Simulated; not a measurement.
# O12Cu2Cr4, PBE +U: a self-consistent calculation at fixed positions

Program: an electronic-structure code (development build), plane waves with its own PAW datasets. The cell is a known structure type with other elements put in, at an estimated volume. It was generated, and needn't be a real material.

## Input

Lengths are in Å, energies in eV and positions fractional. Keys for the starting density, mixing and convergence are left out.

```yaml
crystal:
  lattice:
    - [2.40834247, 3.51668765, -6.09831122]
    - [4.608795, -1.75834332, 0.0]
    - [-2.40834247, 3.51668765, 6.09831122]
  atoms:
    - { symbol: O, position: [0.3555, 0.94, 0.6395] }
    - { symbol: O, position: [0.8555, 0.94, 0.1395] }
    - { symbol: O, position: [0.1695, 0.06, 0.8855] }
    - { symbol: O, position: [0.6695, 0.06, 0.3855] }
    - { symbol: O, position: [0.0675, 0.384, 0.6355] }
    - { symbol: O, position: [0.5675, 0.384, 0.1355] }
    - { symbol: O, position: [0.4435, 0.616, 0.8755] }
    - { symbol: O, position: [0.9435, 0.616, 0.3755] }
    - { symbol: O, position: [0.297, 0.304, 0.406] }
    - { symbol: O, position: [0.797, 0.304, 0.906] }
    - { symbol: O, position: [0.254, 0.696, 0.145] }
    - { symbol: O, position: [0.754, 0.696, 0.645] }
    - { symbol: Cu, position: [0.0, 0.0, 0.0] }
    - { symbol: Cu, position: [0.5, 0.0, 0.5] }
    - { symbol: Cr, position: [0.2395, 0.618, 0.5865] }
    - { symbol: Cr, position: [0.7395, 0.618, 0.0865] }
    - { symbol: Cr, position: [0.2775, 0.382, 0.9305] }
    - { symbol: Cr, position: [0.7775, 0.382, 0.4305] }
kpoints:
  mp_grid: { grid: [3, 4, 4], shift: [0.5, 0.5, 0.5] }
magnetization:
  spin_polarized: true
scf:
  occupations: { method: fermi_dirac, width: 0.0415 }
hamiltonian:
  pseudopotentials: { kind: paw }
  xc: pbe
  hubbard:
    projectors: all-electron-ortho-atomic
    sites:
      - { species: Cr, l: d, u_eff: 2.34 }
      - { species: Cu, l: d, u_eff: 6.17 }
basis:
  ecutwfc: 420
```

## Result

- Free energy: -33553.5168 eV per cell, -1864.0843 eV per atom (its zero depends on the PAW datasets)
- Energy extrapolated to zero smearing: -33553.5005 eV per cell
- Valence electrons: 166
- k-points at the start of the run: 24
- Spin: collinear
- Total spin moment of the cell: about 2.0 μB

Electrons near each atom are the smooth valence density's integral over a sphere (radii in Å: O 0.95, Cu 1.40, Cr 1.40). The spheres may overlap, only waves up to 11 Å⁻¹ are summed, and the values aren't ionic charges. The spin moments are the program's own, from other spheres that don't overlap.

| Atom | Electrons | Spin moment, μB |
|---|---|---|
| O 1 | 5.66 | -0.16 |
| O 2 | 5.66 | -0.16 |
| O 3 | 5.66 | -0.16 |
| O 4 | 5.66 | -0.16 |
| O 5 | 5.74 | -0.09 |
| O 6 | 5.74 | -0.09 |
| O 7 | 5.74 | -0.09 |
| O 8 | 5.74 | -0.09 |
| O 9 | 5.61 | -0.18 |
| O 10 | 5.61 | -0.18 |
| O 11 | 5.61 | -0.18 |
| O 12 | 5.61 | -0.18 |
| Cu 13 | 18.71 | -0.34 |
| Cu 14 | 18.71 | -0.34 |
| Cr 15 | 15.39 | 0.87 |
| Cr 16 | 15.39 | 0.87 |
| Cr 17 | 15.39 | 0.87 |
| Cr 18 | 15.39 | 0.87 |

Long-wave Fourier components of the smooth valence density, as its integral over the cell times exp(-iG·r), in electrons:

| h k l | d, Å | Re | Im |
|---|---|---|---|
| 1 0 -1 | 6.098 | -0.78 | 0.00 |
| 1 1 -1 | 4.335 | 30.8 | 0.00 |
| 0 1 0 | 4.287 | -2.83 | 0.00 |
| 1 0 1 | 3.254 | 44.9 | -0.52 |
| 1 -1 1 | 3.254 | 44.9 | -0.52 |
| 2 1 -2 | 3.075 | 65.6 | 0.00 |
| 2 0 0 | 3.053 | -17.0 | 9.49 |
| 0 1 -2 | 3.053 | -17.0 | -9.49 |
| 2 0 -2 | 3.049 | 15.4 | 0.00 |
| 1 -1 -1 | 3.023 | 69.7 | 0.00 |
| 0 0 2 | 2.718 | 46.6 | -2.32 |
| 2 -1 0 | 2.718 | 46.6 | -2.32 |
| 1 1 -3 | 2.398 | 10.4 | -4.60 |
| 3 0 -1 | 2.398 | 10.4 | 4.60 |

This state isn't known to be the ground state.
